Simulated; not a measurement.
# ThAu2In, r2SCANh: a self-consistent calculation at fixed positions

Program: an electronic-structure code (development build), plane waves with its own PAW datasets. The cell is strained, with displaced atoms. It was generated, and needn't be a real material.

## Input

Lengths are in Å, energies in eV and positions fractional. Keys for the starting density, mixing and convergence are left out.

```yaml
crystal:
  lattice:
    - [-0.051613, 3.590264, 3.62967]
    - [3.384134, -0.040867, 3.618923]
    - [3.475785, 3.67117, -0.132518]
  atoms:
    - { symbol: Th, position: [0.518033, 0.497813, 0.48959] }
    - { symbol: Au, position: [0.275388, 0.234249, 0.245631] }
    - { symbol: Au, position: [0.754367, 0.746318, 0.762693] }
    - { symbol: In, position: [0.007769, 0.008517, 0.006283] }
kpoints:
  mp_grid: { grid: [3, 3, 3], shift: [0, 0, 0] }
magnetization:
  spin_polarized: false
scf:
  occupations: { method: fermi_dirac, width: 0.0154 }
hamiltonian:
  pseudopotentials: { kind: paw }
  xc: r2scanh
basis:
  ecutwfc: 500
```

## Result

The hybrid ran on the mesh above. Its free energy and density were then corrected to a 4×5×4 mesh, by adding the change that an r2SCAN run showed between the two meshes.

- Free energy: -45182.2526 eV per cell, -11295.5632 eV per atom (its zero depends on the PAW datasets)
- Valence electrons: 63
- k-points at the start of the run: 14
- Spin: not polarised

Electrons near each atom are the smooth valence density's integral over a sphere (radii in Å: Th 1.40, Au 1.40, In 1.40). The spheres may overlap, only waves up to 11 Å⁻¹ are summed, and the values aren't ionic charges.

| Atom | Electrons |
|---|---|
| Th 1 | 8.44 |
| Au 2 | 17.94 |
| Au 3 | 17.94 |
| In 4 | 11.42 |

Long-wave Fourier components of the smooth valence density, as its integral over the cell times exp(-iG·r), in electrons:

| h k l | d, Å | Re | Im |
|---|---|---|---|
| 0 0 1 | 4.267 | 4.79 | -0.86 |
| 1 0 0 | 4.146 | 1.38 | 0.43 |
| 0 1 0 | 4.121 | 4.38 | -0.52 |
| 1 1 1 | 4.066 | 2.51 | -1.09 |
| 1 1 0 | 3.687 | -13.3 | -0.56 |
| 1 0 1 | 3.650 | -13.0 | 2.24 |
| 0 1 1 | 3.454 | -13.0 | -1.31 |
| 0 1 -1 | 2.637 | 30.0 | 1.57 |
| 1 0 -1 | 2.572 | 28.9 | -1.85 |
| 2 1 1 | 2.552 | 28.4 | -4.60 |
| 1 1 2 | 2.521 | 28.1 | -2.73 |
| 1 -1 0 | 2.496 | 27.6 | -3.24 |
| 1 2 1 | 2.472 | 27.5 | -1.20 |
| 1 1 -1 | 2.256 | 2.49 | -0.05 |

This state isn't known to be the ground state.
